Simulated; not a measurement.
# Pd, PBE: a self-consistent calculation at fixed positions

Program: an electronic-structure code (development build), plane waves with its own PAW datasets. The cell is a known structure type with other elements put in, then strained and with its atoms displaced. It was generated, and needn't be a real material.

## Input

Lengths are in Å, energies in eV and positions fractional. Keys for the starting density, mixing and convergence are left out.

```yaml
crystal:
  lattice:
    - [0.025616, 1.883897, 1.89767]
    - [1.90129, -0.010936, 1.934221]
    - [1.877254, 1.896413, 0.0131]
  atoms:
    - { symbol: Pd, position: [0.101648, 0.010427, 0.856411] }
kpoints:
  mp_grid: { grid: [8, 8, 8], shift: [0.0, 0.0, 0.0] }
magnetization:
  spin_polarized: false
scf:
  occupations: { method: fermi_dirac, width: 0.0118 }
  lower_state_search: "off"
hamiltonian:
  pseudopotentials: { kind: paw }
  xc: pbe
basis:
  ecutwfc: 420
```

## Result

- Free energy: -6972.6815 eV per cell, -6972.6815 eV per atom (its zero depends on the PAW datasets)
- Energy extrapolated to zero smearing: -6972.6809 eV per cell
- Valence electrons: 18
- k-points at the start of the run: 260
- Spin: not polarised

Electrons near each atom are the smooth valence density's integral over a sphere (radii in Å: Pd 1.40). The spheres may overlap, only waves up to 11 Å⁻¹ are summed, and the values aren't ionic charges.

| Atom | Electrons |
|---|---|
| Pd 1 | 17.55 |

Long-wave Fourier components of the smooth valence density, as its integral over the cell times exp(-iG·r), in electrons:

| h k l | d, Å | Re | Im |
|---|---|---|---|
| 0 1 0 | 2.214 | 8.49 | -0.56 |
| 1 1 1 | 2.197 | 8.26 | 1.66 |
| 0 0 1 | 2.177 | 5.16 | 6.54 |
| 1 0 0 | 2.158 | 6.61 | -4.91 |
| 1 1 0 | 1.909 | 5.24 | -4.45 |
| 1 0 1 | 1.895 | 6.57 | 1.77 |
| 0 1 1 | 1.876 | 4.48 | 4.97 |
| 1 2 1 | 1.356 | 3.15 | 0.42 |
| 0 1 -1 | 1.353 | 1.80 | -2.61 |
| 2 1 1 | 1.337 | 2.76 | -1.30 |
| 1 1 2 | 1.334 | 1.37 | 2.70 |
| 1 -1 0 | 1.333 | 2.54 | -1.64 |
| 1 0 -1 | 1.321 | 0.09 | -2.94 |
| 1 2 0 | 1.161 | 1.27 | -1.23 |

This state isn't known to be the ground state.
